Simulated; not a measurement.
# TbAg, r2SCAN: a self-consistent calculation at fixed positions

Program: an electronic-structure code (development build), plane waves with its own PAW datasets. The cell is a known structure type with other elements put in, then strained and with its atoms displaced. It was generated, and needn't be a real material.

## Input

Lengths are in Å, energies in eV and positions fractional. Keys for the starting density, mixing and convergence are left out.

```yaml
crystal:
  lattice:
    - [3.645476, 0.085381, -0.09465]
    - [0.085381, 3.576316, -0.046608]
    - [-0.09465, -0.046608, 3.552353]
  atoms:
    - { symbol: Tb, position: [0.399616, 0.424112, 0.48174] }
    - { symbol: Ag, position: [0.931852, 0.972384, 0.08597] }
kpoints:
  mp_grid: { grid: [5, 5, 5], shift: [0.5, 0.5, 0.0] }
magnetization:
  spin_polarized: false
scf:
  occupations: { method: gaussian, width: 0.1445 }
  lower_state_search: standard
hamiltonian:
  pseudopotentials: { kind: paw }
  xc: r2scan
basis:
  ecutwfc: 500
```

## Result

- Free energy: -17555.4632 eV per cell, -8777.7316 eV per atom (its zero depends on the PAW datasets)
- Energy extrapolated to zero smearing: -17555.4391 eV per cell
- Valence electrons: 38
- k-points at the start of the run: 63
- Spin: not polarised

Electrons near each atom are the smooth valence density's integral over a sphere (radii in Å: Tb 1.40, Ag 1.40). The spheres may overlap, only waves up to 11 Å⁻¹ are summed, and the values aren't ionic charges.

| Atom | Electrons |
|---|---|
| Tb 1 | 16.86 |
| Ag 2 | 18.24 |

Long-wave Fourier components of the smooth valence density, as the integral over the cell of the density times exp(-iG·r), in electrons:

| h k l | d, Å | Re | Im |
|---|---|---|---|
| 1 0 0 | 3.639 | 2.37 | -1.85 |
| 0 1 0 | 3.572 | 2.38 | -3.55 |
| 0 0 1 | 3.548 | -0.83 | -8.77 |
| 1 1 0 | 2.610 | 13.9 | 15.6 |
| 1 0 -1 | 2.608 | 15.3 | 14.3 |
| 0 1 -1 | 2.549 | 17.7 | 10.8 |
| 1 -1 0 | 2.492 | 20.2 | 4.22 |
| 0 1 1 | 2.487 | 18.2 | 1.64 |
| 1 0 1 | 2.477 | 17.8 | 5.45 |
| 1 1 -1 | 2.160 | -0.90 | 1.11 |
| 1 -1 -1 | 2.057 | -2.08 | 5.80 |
| 1 1 1 | 2.050 | 5.75 | -7.06 |
| 1 -1 1 | 2.022 | 0.42 | -4.46 |
| 2 0 0 | 1.819 | 6.77 | 11.8 |

This state isn't known to be the ground state. Spin polarisation was switched off, and a magnetic state may lie much lower.
